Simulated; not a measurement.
# Cu4O4Pb2, a composed functional: a self-consistent calculation at fixed positions

Program: an electronic-structure code (development build), plane waves with its own PAW datasets. The cell is a known structure type with other elements put in, at an estimated volume. It was generated, and needn't be a real material.

## Input

Lengths are in Å, energies in eV and positions fractional. Keys for the starting density, mixing and convergence are left out.

```yaml
crystal:
  lattice:
    - [2.675089, 4.118932, 3.092105]
    - [5.749017, 0.0, 0.0]
    - [-2.675089, 4.118932, -3.092105]
  atoms:
    - { symbol: Cu, position: [0.0, 0.5, 0.5] }
    - { symbol: Cu, position: [0.0, 0.0, 0.5] }
    - { symbol: O, position: [0.641, 0.865, 0.749] }
    - { symbol: O, position: [0.249, 0.635, 0.141] }
    - { symbol: O, position: [0.359, 0.135, 0.251] }
    - { symbol: O, position: [0.751, 0.365, 0.859] }
    - { symbol: Pb, position: [0.375, 0.75, 0.875] }
    - { symbol: Pb, position: [0.625, 0.25, 0.125] }
    - { symbol: Cu, position: [0.5, 0.0, 0.5] }
    - { symbol: Cu, position: [0.0, 0.5, 0.0] }
kpoints:
  mp_grid: { grid: [4, 4, 4], shift: [0.0, 0.0, 0.0] }
magnetization:
  spin_polarized: false
scf:
  occupations: { method: fermi_dirac, width: 0.0176 }
  lower_state_search: "off"
hamiltonian:
  pseudopotentials: { kind: paw }
  xc:
    exchange: { pbe: { weight: 1.0, kappa: 1.199, mu: 0.1831 } }
    correlation: pbesol
basis:
  ecutwfc: 420
```

## Result

- Free energy: -52467.7292 eV per cell, -5246.7729 eV per atom (its zero depends on the PAW datasets)
- Energy extrapolated to zero smearing: -52467.7292 eV per cell
- Valence electrons: 128
- k-points at the start of the run: 24
- Spin: not polarised

Electrons near each atom are the smooth valence density's integral over a sphere (radii in Å: Cu 1.40, O 0.95, Pb 1.40). The spheres may overlap, only waves up to 11 Å⁻¹ are summed, and the values aren't ionic charges.

| Atom | Electrons |
|---|---|
| Cu 1 | 18.49 |
| Cu 2 | 18.49 |
| O 3 | 5.69 |
| O 4 | 5.69 |
| O 5 | 5.69 |
| O 6 | 5.69 |
| Pb 7 | 12.15 |
| Pb 8 | 12.15 |
| Cu 9 | 18.60 |
| Cu 10 | 18.60 |

Long-wave Fourier components of the smooth valence density, as the integral over the cell of the density times exp(-iG·r), in electrons:

| h k l | d, Å | Re | Im |
|---|---|---|---|
| 0 0 1 | 4.946 | -12.1 | 0.00 |
| 1 0 0 | 4.946 | 12.1 | 0.00 |
| 0 1 -1 | 4.708 | -21.5 | 0.00 |
| 1 1 0 | 4.708 | -21.5 | 0.00 |
| 1 0 1 | 4.119 | -15.7 | 0.00 |
| 1 0 -1 | 3.092 | -1.46 | 0.00 |
| 1 1 1 | 2.990 | 23.4 | 0.00 |
| 1 -1 1 | 2.990 | -23.4 | 0.00 |
| 0 1 -2 | 2.898 | 3.38 | 0.00 |
| 2 1 0 | 2.898 | -3.38 | 0.00 |
| 1 2 -1 | 2.869 | 1.88 | 0.00 |
| 0 1 1 | 2.650 | -41.6 | 0.00 |
| 1 -1 0 | 2.650 | -41.6 | 0.00 |
| 0 2 -1 | 2.539 | -22.2 | 0.00 |

This state isn't known to be the ground state.
